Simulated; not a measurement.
# SeZn, PBE: a self-consistent calculation at fixed positions

Program: an electronic-structure code (development build), plane waves with its own PAW datasets. The cell is a known structure type with other elements put in, then strained and with its atoms displaced. It was generated, and needn't be a real material.

## Input

Lengths are in Å, energies in eV and positions fractional. Keys for the starting density, mixing and convergence are left out.

```yaml
crystal:
  lattice:
    - [-0.000329, 2.722864, 2.722567]
    - [2.723784, -0.001397, 2.723635]
    - [2.723434, 2.723582, -0.001047]
  atoms:
    - { symbol: Se, position: [0.480214, 0.527552, 0.503978] }
    - { symbol: Zn, position: [0.961055, 0.004144, 0.035824] }
kpoints:
  mp_grid: { grid: [6, 6, 6], shift: [0.0, 0.0, 0.0] }
magnetization:
  spin_polarized: false
scf:
  occupations: { method: tetrahedron }
  lower_state_search: "off"
hamiltonian:
  pseudopotentials: { kind: paw }
  xc: pbe
basis:
  ecutwfc: 420
```

## Result

- Free energy: -8788.8995 eV per cell, -4394.4497 eV per atom (its zero depends on the PAW datasets)
- Valence electrons: 28
- k-points at the start of the run: 112
- Spin: not polarised

Electrons near each atom are the smooth valence density's integral over a sphere (radii in Å: Se 1.40, Zn 1.40). The spheres may overlap, only waves up to 11 Å⁻¹ are summed, and the values aren't ionic charges.

| Atom | Electrons |
|---|---|
| Se 1 | 15.05 |
| Zn 2 | 11.00 |

Long-wave Fourier components of the smooth valence density, as its integral over the cell times exp(-iG·r), in electrons:

| h k l | d, Å | Re | Im |
|---|---|---|---|
| 0 1 0 | 3.146 | -2.48 | 1.73 |
| 0 0 1 | 3.146 | -2.86 | -1.66 |
| 1 0 0 | 3.145 | -2.82 | 0.70 |
| 1 1 1 | 3.144 | -2.62 | 0.78 |
| 1 0 1 | 2.724 | 18.0 | 1.16 |
| 0 1 1 | 2.724 | 17.6 | -3.98 |
| 1 1 0 | 2.724 | 17.9 | 1.24 |
| 0 1 -1 | 1.927 | 13.5 | 0.14 |
| 1 -1 0 | 1.926 | 13.1 | 3.85 |
| 1 2 1 | 1.926 | 13.5 | -2.02 |
| 1 0 -1 | 1.926 | 12.9 | 3.94 |
| 1 1 2 | 1.926 | 13.5 | -2.17 |
| 2 1 1 | 1.925 | 13.5 | 1.85 |
| 1 -1 1 | 1.643 | -0.63 | -1.44 |

This state isn't known to be the ground state.
